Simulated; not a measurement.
# AuLa, a composed functional: a self-consistent calculation at fixed positions

Program: an electronic-structure code (development build), plane waves with its own PAW datasets. The cell is a known structure type with other elements put in, at an estimated volume. It was generated, and needn't be a real material.

## Input

Lengths are in Å, energies in eV and positions fractional. Keys for the starting density, mixing and convergence are left out.

```yaml
crystal:
  lattice:
    - [3.843825, 0.0, 0.0]
    - [0.0, 3.843825, 0.0]
    - [0.0, 0.0, 3.843825]
  atoms:
    - { symbol: Au, position: [0.0, 0.0, 0.0] }
    - { symbol: La, position: [0.5, 0.5, 0.5] }
kpoints:
  mp_grid: { grid: [3, 3, 3], shift: [0, 0, 0] }
magnetization:
  spin_polarized: false
scf:
  occupations: { method: gaussian, width: 0.0748 }
hamiltonian:
  pseudopotentials: { kind: paw }
  xc:
    exchange: pbe
    correlation: pbe
    exx: [{ coeff: 0.315, omega: 0.455 }, { coeff: 0.135 }]
basis:
  ecutwfc: 420
```

## Result

The hybrid ran on the mesh above. Its free energy and density were then corrected to a 5×5×5 mesh, by adding the change that a PBE run showed between the two meshes.

- Free energy: -19407.9986 eV per cell, -9703.9993 eV per atom (its zero depends on the PAW datasets)
- Valence electrons: 30
- k-points at the start of the run: 4
- Spin: not polarised

Electrons near each atom are the smooth valence density's integral over a sphere (radii in Å: Au 1.40, La 1.40). The spheres may overlap, only waves up to 11 Å⁻¹ are summed, and the values aren't ionic charges.

| Atom | Electrons |
|---|---|
| Au 1 | 17.86 |
| La 2 | 8.09 |

Long-wave Fourier components of the smooth valence density, as the integral over the cell of the density times exp(-iG·r), in electrons:

| h k l | d, Å | Re | Im |
|---|---|---|---|
| 0 0 1 | 3.844 | 8.53 | 0.00 |
| 0 1 0 | 3.844 | 8.53 | 0.00 |
| 1 0 0 | 3.844 | 8.53 | 0.00 |
| 0 1 1 | 2.718 | 13.9 | 0.00 |
| 0 1 -1 | 2.718 | 13.9 | 0.00 |
| 1 0 1 | 2.718 | 13.9 | 0.00 |
| 1 0 -1 | 2.718 | 13.9 | 0.00 |
| 1 1 0 | 2.718 | 13.9 | 0.00 |
| 1 -1 0 | 2.718 | 13.9 | 0.00 |
| 1 1 1 | 2.219 | 6.12 | 0.00 |
| 1 1 -1 | 2.219 | 6.12 | 0.00 |
| 1 -1 1 | 2.219 | 6.12 | 0.00 |
| 1 -1 -1 | 2.219 | 6.12 | 0.00 |
| 0 0 2 | 1.922 | 7.71 | 0.00 |

A later search on this cell and these settings reached a state 14 meV per atom lower, so the state above isn't the ground state.
